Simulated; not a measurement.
# Ni2Cl2O2, r2SCAN: a self-consistent calculation at fixed positions

Program: an electronic-structure code (development build), plane waves with its own PAW datasets. The cell is a known structure type with other elements put in, at an estimated volume. It was generated, and needn't be a real material.

## Input

Lengths are in Å, energies in eV and positions fractional. Keys for the starting density, mixing and convergence are left out.

```yaml
crystal:
  lattice:
    - [3.72526873, 0.0, 0.0]
    - [0.0, 7.59954717, 0.0]
    - [0.0, 0.0, 3.2782366]
  atoms:
    - { symbol: Ni, position: [0.0, 0.097, 0.5] }
    - { symbol: Ni, position: [0.5, 0.903, 0.0] }
    - { symbol: Cl, position: [0.0, 0.305, 0.0] }
    - { symbol: Cl, position: [0.5, 0.695, 0.5] }
    - { symbol: O, position: [0.0, 0.917, 0.0] }
    - { symbol: O, position: [0.5, 0.083, 0.5] }
kpoints:
  mp_grid: { grid: [5, 3, 6], shift: [0.5, 0.5, 0.5] }
magnetization:
  spin_polarized: false
scf:
  occupations: { method: fermi_dirac }
  lower_state_search: "off"
hamiltonian:
  pseudopotentials: { kind: paw }
  xc: r2scan
basis:
  ecutwfc: 500
```

## Result

- Free energy: -14993.7888 eV per cell, -2498.9648 eV per atom (its zero depends on the PAW datasets)
- Energy extrapolated to zero smearing: -14993.6860 eV per cell
- Valence electrons: 62
- k-points at the start of the run: 18
- Spin: not polarised

Electrons near each atom are the smooth valence density's integral over a sphere (radii in Å: Ni 1.38, Cl 1.28, O 0.95). The spheres may overlap, only waves up to 11 Å⁻¹ are summed, and the values aren't ionic charges.

| Atom | Electrons |
|---|---|
| Ni 1 | 18.14 |
| Ni 2 | 18.14 |
| Cl 3 | 6.19 |
| Cl 4 | 6.19 |
| O 5 | 5.65 |
| O 6 | 5.65 |

Long-wave Fourier components of the smooth valence density, as its integral over the cell times exp(-iG·r), in electrons:

| h k l | d, Å | Re | Im |
|---|---|---|---|
| 0 1 0 | 7.599 | 33.5 | 0.00 |
| 0 2 0 | 3.800 | 8.09 | 0.00 |
| 1 1 0 | 3.345 | 0.00 | -18.8 |
| 1 -1 0 | 3.345 | 0.00 | 18.8 |
| 0 1 1 | 3.010 | 0.00 | 13.2 |
| 0 1 -1 | 3.010 | 0.00 | 13.2 |
| 1 2 0 | 2.660 | 0.00 | -13.3 |
| 1 -2 0 | 2.660 | 0.00 | 13.3 |
| 0 3 0 | 2.533 | -1.80 | 0.00 |
| 0 2 1 | 2.482 | 0.00 | 32.6 |
| 0 2 -1 | 2.482 | 0.00 | 32.6 |
| 1 0 1 | 2.461 | -11.7 | 0.00 |
| 1 0 -1 | 2.461 | -11.7 | 0.00 |
| 1 1 1 | 2.341 | -14.4 | 0.00 |

This state isn't known to be the ground state.
